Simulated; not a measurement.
# Pr2Co2InC, r2SCAN +U with spin-orbit coupling: a self-consistent calculation at fixed positions

Program: an electronic-structure code (development build), plane waves with its own PAW datasets. The cell is a known structure type with other elements put in, at an estimated volume. It was generated, and needn't be a real material.

## Input

Lengths are in Å, energies in eV and positions fractional. Keys for the starting density, mixing and convergence are left out.

```yaml
crystal:
  lattice:
    - [-2.144898, 3.1353, 4.660325]
    - [4.289796, 0.0, 0.0]
    - [2.144898, 3.1353, -4.660325]
  atoms:
    - { symbol: Pr, position: [0.18923, 0.68923, 0.81077] }
    - { symbol: Pr, position: [0.81077, 0.31077, 0.18923] }
    - { symbol: Co, position: [0.29332, 0.0, 0.29332] }
    - { symbol: Co, position: [0.70668, 0.0, 0.70668] }
    - { symbol: In, position: [0.5, 0.5, 0.5] }
    - { symbol: C, position: [0.0, 0.0, 0.0] }
kpoints:
  mp_grid: { grid: [4, 5, 4], shift: [0.5, 0.0, 0.5] }
magnetization:
  noncollinear: true
  spin_orbit: true
scf:
  occupations: { method: fermi_dirac }
hamiltonian:
  pseudopotentials: { kind: paw_fr }
  xc: r2scan
  hubbard:
    projectors: all-electron-ortho-atomic
    sites: [{ species: Pr, l: f, u_eff: 4.64 }]
total_charge: -2
basis:
  ecutwfc: 500
```

## Result

- Free energy: -29952.4539 eV per cell, -4992.0756 eV per atom (its zero depends on the PAW datasets)
- Energy extrapolated to zero smearing: -29952.3265 eV per cell
- Valence electrons: 79
- k-points at the start of the run: 40 (the crystal's symmetry wasn't imposed)
- Spin: spinor wavefunctions, with every site's spin moment under 0.01 μB

Electrons near each atom are the smooth valence density's integral over a sphere (radii in Å: Pr 1.40, Co 1.39, In 1.40, C 1.06). The spheres may overlap, only waves up to 11 Å⁻¹ are summed, and the values aren't ionic charges.

| Atom | Electrons |
|---|---|
| Pr 1 | 10.49 |
| Pr 2 | 10.49 |
| Co 3 | 17.23 |
| Co 4 | 17.23 |
| In 5 | 11.94 |
| C 6 | 3.88 |

Eigenvalues of the Hubbard occupation matrices (spin and orbital together):

- Pr 1 4f: 0.01 0.01 0.01 0.01 0.01 0.01 0.01 0.01 0.01 0.01 0.01 0.01 0.99 0.99
- Pr 2 4f: 0.01 0.01 0.01 0.01 0.01 0.01 0.01 0.01 0.01 0.01 0.01 0.01 0.99 0.99

Long-wave Fourier components of the smooth valence density, as its integral over the cell times exp(-iG·r), in electrons:

| h k l | d, Å | Re | Im |
|---|---|---|---|
| 0 0 1 | 5.203 | -8.45 | 0.00 |
| 1 0 0 | 5.203 | -8.45 | 0.00 |
| 1 0 -1 | 4.660 | 30.6 | 0.00 |
| 0 1 0 | 3.897 | 16.5 | 0.00 |
| 1 -1 -1 | 3.897 | 16.5 | 0.00 |
| 0 1 1 | 3.541 | -9.62 | 0.00 |
| 1 -1 0 | 3.541 | -9.62 | 0.00 |
| 1 0 1 | 3.135 | -0.07 | 0.00 |
| 0 1 -1 | 2.819 | 10.1 | 0.00 |
| 1 1 0 | 2.819 | 10.1 | 0.00 |
| 1 -1 -2 | 2.819 | 10.1 | 0.00 |
| 2 -1 -1 | 2.819 | 10.1 | 0.00 |
| 1 0 -2 | 2.784 | -20.4 | 0.00 |
| 2 0 -1 | 2.784 | -20.4 | 0.00 |

A later search on this cell and these settings reached a lower state, so the state above isn't the ground state. An open f shell has many self-consistent states, and a run often ends in a higher one.
